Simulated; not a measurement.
# Rh4O8Mg2, PBE: a self-consistent calculation at fixed positions

Program: an electronic-structure code (development build), plane waves with its own PAW datasets. The cell is strained, with displaced atoms. It was generated, and needn't be a real material.

## Input

Lengths are in Å, energies in eV and positions fractional. Keys for the starting density, mixing and convergence are left out.

```yaml
crystal:
  lattice:
    - [-0.114579, 4.067507, 4.143463]
    - [4.14626, -0.210331, 4.239215]
    - [4.037034, 4.054033, -0.101105]
  atoms:
    - { symbol: Rh, position: [0.620206, 0.63522, 0.620857] }
    - { symbol: Rh, position: [0.128056, 0.61729, 0.635721] }
    - { symbol: Rh, position: [0.630416, 0.630964, 0.122221] }
    - { symbol: Rh, position: [0.618044, 0.121918, 0.628046] }
    - { symbol: O, position: [0.393682, 0.372583, 0.374228] }
    - { symbol: O, position: [0.392865, 0.862988, 0.865588] }
    - { symbol: O, position: [0.373251, 0.384285, 0.859746] }
    - { symbol: O, position: [0.871706, 0.384727, 0.86739] }
    - { symbol: O, position: [0.861045, 0.380908, 0.379172] }
    - { symbol: O, position: [0.86895, 0.875716, 0.874193] }
    - { symbol: O, position: [0.381686, 0.864405, 0.37813] }
    - { symbol: O, position: [0.860362, 0.878283, 0.404158] }
    - { symbol: Mg, position: [0.001459, 0.995283, 0.004016] }
    - { symbol: Mg, position: [0.261264, 0.257293, 0.243095] }
kpoints:
  mp_grid: { grid: [4, 4, 4], shift: [0.0, 0.0, 0.0] }
magnetization:
  spin_polarized: false
scf:
  occupations: { method: fermi_dirac }
  lower_state_search: "off"
hamiltonian:
  pseudopotentials: { kind: paw }
  xc: pbe
basis:
  ecutwfc: 420
```

## Result

- Free energy: -33994.6915 eV per cell, -2428.1922 eV per atom (its zero depends on the PAW datasets)
- Energy extrapolated to zero smearing: -33994.6858 eV per cell
- Valence electrons: 136
- k-points at the start of the run: 36
- Spin: not polarised

Electrons near each atom are the smooth valence density's integral over a sphere (radii in Å: Rh 1.40, O 0.95, Mg 1.40). The spheres may overlap, only waves up to 11 Å⁻¹ are summed, and the values aren't ionic charges.

| Atom | Electrons |
|---|---|
| Rh 1 | 16.82 |
| Rh 2 | 16.66 |
| Rh 3 | 16.69 |
| Rh 4 | 16.78 |
| O 5 | 5.77 |
| O 6 | 5.77 |
| O 7 | 5.77 |
| O 8 | 5.70 |
| O 9 | 5.71 |
| O 10 | 5.76 |
| O 11 | 5.72 |
| O 12 | 5.76 |
| Mg 13 | 10.39 |
| Mg 14 | 10.51 |

Long-wave Fourier components of the smooth valence density, as its integral over the cell times exp(-iG·r), in electrons:

| h k l | d, Å | Re | Im |
|---|---|---|---|
| 0 1 0 | 4.992 | -12.1 | 13.3 |
| 1 0 0 | 4.845 | -14.3 | 12.5 |
| 0 0 1 | 4.818 | -11.7 | 13.4 |
| 1 1 1 | 4.667 | -12.0 | -11.8 |
| 1 1 0 | 4.238 | -2.33 | 1.08 |
| 1 0 1 | 4.158 | 2.83 | -0.04 |
| 0 1 1 | 4.144 | -1.64 | 0.14 |
| 0 1 -1 | 3.040 | 14.3 | 0.29 |
| 1 -1 0 | 3.018 | 14.3 | 1.88 |
| 1 0 -1 | 2.968 | 14.3 | -1.14 |
| 1 2 1 | 2.958 | 14.1 | -1.55 |
| 2 1 1 | 2.901 | 14.0 | -0.10 |
| 1 1 2 | 2.859 | 14.1 | 0.33 |
| 1 2 0 | 2.591 | 22.1 | 18.6 |

This state isn't known to be the ground state.
